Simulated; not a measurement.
# Ni2P2Yb, PBE: a self-consistent calculation at fixed positions

Program: an electronic-structure code (development build), plane waves with its own PAW datasets. The cell is a known structure type with other elements put in, then strained and with its atoms displaced. It was generated, and needn't be a real material.

## Input

Lengths are in Å, energies in eV and positions fractional. Keys for the starting density, mixing and convergence are left out.

```yaml
crystal:
  lattice:
    - [-0.033787, 3.884292, -0.028923]
    - [3.924386, -0.033787, -0.076731]
    - [2.038729, 1.960469, -4.632036]
  atoms:
    - { symbol: Ni, position: [0.765798, 0.299208, 0.478787] }
    - { symbol: Ni, position: [0.24269, 0.728757, 0.550097] }
    - { symbol: P, position: [0.352579, 0.306057, 0.248624] }
    - { symbol: P, position: [0.625029, 0.554105, 0.764487] }
    - { symbol: Yb, position: [0.012603, 0.036937, 0.012893] }
kpoints:
  mp_grid: { grid: [5, 5, 4], shift: [0.5, 0.0, 0.5] }
magnetization:
  spin_polarized: false
scf:
  occupations: { method: fermi_dirac }
  lower_state_search: "off"
hamiltonian:
  pseudopotentials: { kind: paw }
  xc: pbe
basis:
  ecutwfc: 420
```

## Result

- Free energy: -26989.4454 eV per cell, -5397.8891 eV per atom (its zero depends on the PAW datasets)
- Energy extrapolated to zero smearing: -26989.3739 eV per cell
- Valence electrons: 70
- k-points at the start of the run: 50
- Spin: not polarised

Electrons near each atom are the smooth valence density's integral over a sphere (radii in Å: Ni 1.38, P 1.39, Yb 1.40). The spheres may overlap, only waves up to 11 Å⁻¹ are summed, and the values aren't ionic charges.

| Atom | Electrons |
|---|---|
| Ni 1 | 18.23 |
| Ni 2 | 18.27 |
| P 3 | 5.24 |
| P 4 | 5.39 |
| Yb 5 | 22.30 |

Long-wave Fourier components of the smooth valence density, as its integral over the cell times exp(-iG·r), in electrons:

| h k l | d, Å | Re | Im |
|---|---|---|---|
| 0 0 1 | 4.576 | -10.5 | 1.17 |
| 0 1 1 | 3.658 | 13.9 | -7.11 |
| 1 0 1 | 3.595 | 18.4 | -3.55 |
| 1 0 0 | 3.555 | 17.0 | -1.73 |
| 0 1 0 | 3.553 | 7.97 | -5.09 |
| 1 -1 0 | 2.784 | -7.69 | -0.31 |
| 1 1 1 | 2.735 | -8.66 | 0.72 |
| 0 1 2 | 2.456 | 19.7 | -6.52 |
| 1 0 2 | 2.417 | 6.15 | -1.54 |
| 1 -1 -1 | 2.397 | 37.3 | 6.92 |
| 1 1 2 | 2.389 | 35.3 | -13.2 |
| 1 0 -1 | 2.381 | 8.26 | -0.28 |
| 0 1 -1 | 2.362 | 25.0 | -1.52 |
| 1 -1 1 | 2.361 | 36.1 | 0.27 |

This state isn't known to be the ground state.
